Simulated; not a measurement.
# CuPtP2Rb4, r2SCAN: a self-consistent calculation at fixed positions

Program: an electronic-structure code (development build), plane waves with its own PAW datasets. The cell is a crystal's, with a point defect. It was generated, and needn't be a real material.

## Input

Lengths are in Å, energies in eV and positions fractional. Keys for the starting density, mixing and convergence are left out.

```yaml
crystal:
  lattice:
    - [5.079358, 4.074834, 0.000123]
    - [5.066959, -4.059434, -0.005678]
    - [0.003395, -0.004405, -6.201342]
  atoms:
    - { symbol: Cu, position: [0.521482, 0.501355, 0.001827] }
    - { symbol: Pt, position: [0.512654, 0.480952, 0.506268] }
    - { symbol: P, position: [0.269496, 0.768313, 0.745251] }
    - { symbol: P, position: [0.75707, 0.239062, 0.255208] }
    - { symbol: Rb, position: [0.69627, 0.966794, 0.74335] }
    - { symbol: Rb, position: [0.309019, 0.022818, 0.260949] }
    - { symbol: Rb, position: [0.960312, 0.696255, 0.2721] }
    - { symbol: Rb, position: [0.03148, 0.298633, 0.721411] }
kpoints:
  mp_grid: { grid: [3, 3, 3], shift: [0.0, 0.5, 0.0] }
magnetization:
  spin_polarized: false
scf:
  occupations: { method: fermi_dirac, width: 0.0106 }
  lower_state_search: "off"
hamiltonian:
  pseudopotentials: { kind: paw }
  xc: r2scan
total_charge: -1
basis:
  ecutwfc: 500
```

## Result

- Free energy: -33794.2322 eV per cell, -4224.2790 eV per atom (its zero depends on the PAW datasets)
- Energy extrapolated to zero smearing: -33794.2322 eV per cell
- Valence electrons: 84
- k-points at the start of the run: 14
- Spin: not polarised

Electrons near each atom are the smooth valence density's integral over a sphere (radii in Å: Cu 1.40, Pt 1.40, P 1.39, Rb 1.40). The spheres may overlap, only waves up to 11 Å⁻¹ are summed, and the values aren't ionic charges.

| Atom | Electrons |
|---|---|
| Cu 1 | 18.21 |
| Pt 2 | 16.91 |
| P 3 | 4.34 |
| P 4 | 4.40 |
| Rb 5 | 7.51 |
| Rb 6 | 7.49 |
| Rb 7 | 7.49 |
| Rb 8 | 7.49 |

Long-wave Fourier components of the smooth valence density, as its integral over the cell times exp(-iG·r), in electrons:

| h k l | d, Å | Re | Im |
|---|---|---|---|
| 1 0 0 | 6.356 | -25.0 | 4.14 |
| 0 1 0 | 6.337 | -23.4 | -1.40 |
| 0 0 1 | 6.201 | -1.63 | 0.42 |
| 1 1 0 | 5.073 | 26.2 | -3.03 |
| 1 0 -1 | 4.440 | -1.94 | 2.00 |
| 1 0 1 | 4.438 | -5.86 | 0.55 |
| 0 1 1 | 4.436 | -0.02 | 2.05 |
| 0 1 -1 | 4.428 | -5.10 | 2.21 |
| 1 -1 0 | 4.067 | 20.2 | -4.32 |
| 1 1 1 | 3.929 | 4.16 | -1.96 |
| 1 1 -1 | 3.925 | 3.20 | -2.98 |
| 1 -1 -1 | 3.403 | 22.0 | -0.23 |
| 1 -1 1 | 3.399 | -14.7 | 1.03 |
| 2 0 0 | 3.178 | 23.0 | -4.51 |

This state isn't known to be the ground state.
